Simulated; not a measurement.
# Ni2Os2In4, PBE with spin-orbit coupling: a self-consistent calculation at fixed positions

Program: an electronic-structure code (development build), plane waves with its own PAW datasets. The cell is a known structure type with other elements put in, then strained and with its atoms displaced. It was generated, and needn't be a real material.

## Input

Lengths are in Å, energies in eV and positions fractional. Keys for the starting density, mixing and convergence are left out.

```yaml
crystal:
  lattice:
    - [3.992778, 0.047656, -0.091501]
    - [1.93885, -4.873482, -0.129995]
    - [0.154793, -0.118039, -6.779022]
  atoms:
    - { symbol: Ni, position: [0.770415, 0.4252, 0.783055], spin: 2, spin_axis: [0.02282, -0.01741, -0.99959] }
    - { symbol: Ni, position: [0.178547, 0.554459, 0.28219], spin: 2, spin_axis: [0.02282, -0.01741, -0.99959] }
    - { symbol: Os, position: [0.069241, 0.856863, 0.774862], spin: 2, spin_axis: [0.02282, -0.01741, -0.99959] }
    - { symbol: Os, position: [0.908605, 0.145001, 0.245025], spin: 2, spin_axis: [0.02282, -0.01741, -0.99959] }
    - { symbol: In, position: [0.369523, 0.297163, 0.955919] }
    - { symbol: In, position: [0.621264, 0.714317, 0.442895] }
    - { symbol: In, position: [0.627589, 0.746394, 0.05748] }
    - { symbol: In, position: [0.335546, 0.30336, 0.567123] }
kpoints:
  mp_grid: { grid: [5, 4, 3], shift: [0.5, 0.0, 0.5] }
magnetization:
  noncollinear: true
  spin_orbit: true
scf:
  occupations: { method: fermi_dirac }
hamiltonian:
  pseudopotentials: { kind: paw_fr }
  xc: pbe
basis:
  ecutwfc: 420
```

## Result

- Free energy: -56900.7837 eV per cell, -7112.5980 eV per atom (its zero depends on the PAW datasets)
- Energy extrapolated to zero smearing: -56900.6923 eV per cell
- Valence electrons: 120
- k-points at the start of the run: 60
- Spin: spinor wavefunctions, with every site's spin moment under 0.01 μB

Electrons near each atom are the smooth valence density's integral over a sphere (radii in Å: Ni 1.38, Os 1.40, In 1.40). The spheres may overlap, only waves up to 11 Å⁻¹ are summed, and the values aren't ionic charges.

| Atom | Electrons |
|---|---|
| Ni 1 | 18.09 |
| Ni 2 | 18.12 |
| Os 3 | 14.52 |
| Os 4 | 14.50 |
| In 5 | 11.95 |
| In 6 | 11.80 |
| In 7 | 11.83 |
| In 8 | 11.83 |

Long-wave Fourier components of the smooth valence density, as its integral over the cell times exp(-iG·r), in electrons:

| h k l | d, Å | Re | Im |
|---|---|---|---|
| 0 0 1 | 6.771 | 3.31 | -0.43 |
| 0 1 0 | 4.894 | -22.6 | -1.22 |
| 0 1 1 | 4.035 | 9.66 | -2.08 |
| 0 1 -1 | 3.901 | -3.01 | -1.28 |
| 1 0 0 | 3.726 | 4.28 | 1.09 |
| 1 1 0 | 3.662 | 2.55 | 2.61 |
| 0 0 2 | 3.385 | -21.1 | 12.2 |
| 1 0 1 | 3.307 | -8.86 | 3.02 |
| 1 1 1 | 3.299 | 12.7 | 3.01 |
| 1 0 -1 | 3.224 | 7.87 | 8.72 |
| 1 1 -1 | 3.148 | -8.14 | -8.54 |
| 0 1 2 | 2.831 | 4.25 | -6.63 |
| 0 1 -2 | 2.739 | 10.6 | 10.6 |
| 1 1 2 | 2.558 | -27.4 | 4.07 |

This state isn't known to be the ground state.
